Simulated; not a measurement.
# Os3Tm, a composed functional: a self-consistent calculation at fixed positions

Program: an electronic-structure code (development build), plane waves with its own PAW datasets. The cell is a known structure type with other elements put in, then strained and with its atoms displaced. It was generated, and needn't be a real material.

## Input

Lengths are in Å, energies in eV and positions fractional. Keys for the starting density, mixing and convergence are left out.

```yaml
crystal:
  lattice:
    - [3.84788, 0.068083, -0.024731]
    - [0.068083, 3.794866, -0.01017]
    - [-0.024731, -0.01017, 3.919137]
  atoms:
    - { symbol: Os, position: [0.981994, 0.505983, 0.499761] }
    - { symbol: Os, position: [0.491384, 0.985998, 0.51822] }
    - { symbol: Os, position: [0.514665, 0.492, 0.022583] }
    - { symbol: Tm, position: [0.003212, 0.986983, 0.970811] }
kpoints:
  mp_grid: { grid: [5, 5, 5], shift: [0.5, 0.5, 0.5] }
magnetization:
  spin_polarized: false
scf:
  occupations: { method: fermi_dirac, width: 0.0886 }
  lower_state_search: standard
hamiltonian:
  pseudopotentials: { kind: paw }
  xc: { exchange: r2scan, correlation: pbe }
basis:
  ecutwfc: 500
```

## Result

- Free energy: -47103.9965 eV per cell, -11775.9991 eV per atom (its zero depends on the PAW datasets)
- Energy extrapolated to zero smearing: -47103.9197 eV per cell
- Valence electrons: 71
- k-points at the start of the run: 63
- Spin: not polarised

Electrons near each atom are the smooth valence density's integral over a sphere (radii in Å: Os 1.40, Tm 1.40). The spheres may overlap, only waves up to 11 Å⁻¹ are summed, and the values aren't ionic charges.

| Atom | Electrons |
|---|---|
| Os 1 | 15.29 |
| Os 2 | 15.28 |
| Os 3 | 15.27 |
| Tm 4 | 21.86 |

Long-wave Fourier components of the smooth valence density, as its integral over the cell times exp(-iG·r), in electrons:

| h k l | d, Å | Re | Im |
|---|---|---|---|
| 0 0 1 | 3.919 | 6.41 | 2.99 |
| 1 0 0 | 3.846 | 6.73 | 1.34 |
| 0 1 0 | 3.793 | 6.66 | 2.31 |
| 1 0 -1 | 2.762 | 6.26 | -2.99 |
| 1 1 0 | 2.750 | 6.69 | -1.25 |
| 0 1 -1 | 2.732 | 6.86 | -5.10 |
| 1 0 1 | 2.728 | 6.67 | 2.89 |
| 0 1 1 | 2.719 | 6.12 | 4.57 |
| 1 -1 0 | 2.654 | 6.54 | -3.56 |
| 1 1 -1 | 2.264 | 31.5 | 1.15 |
| 1 1 1 | 2.238 | 30.8 | 2.60 |
| 1 -1 -1 | 2.203 | 30.1 | -2.15 |
| 1 -1 1 | 2.192 | 30.0 | -0.64 |
| 0 0 2 | 1.959 | 24.8 | 1.53 |

This state isn't known to be the ground state.
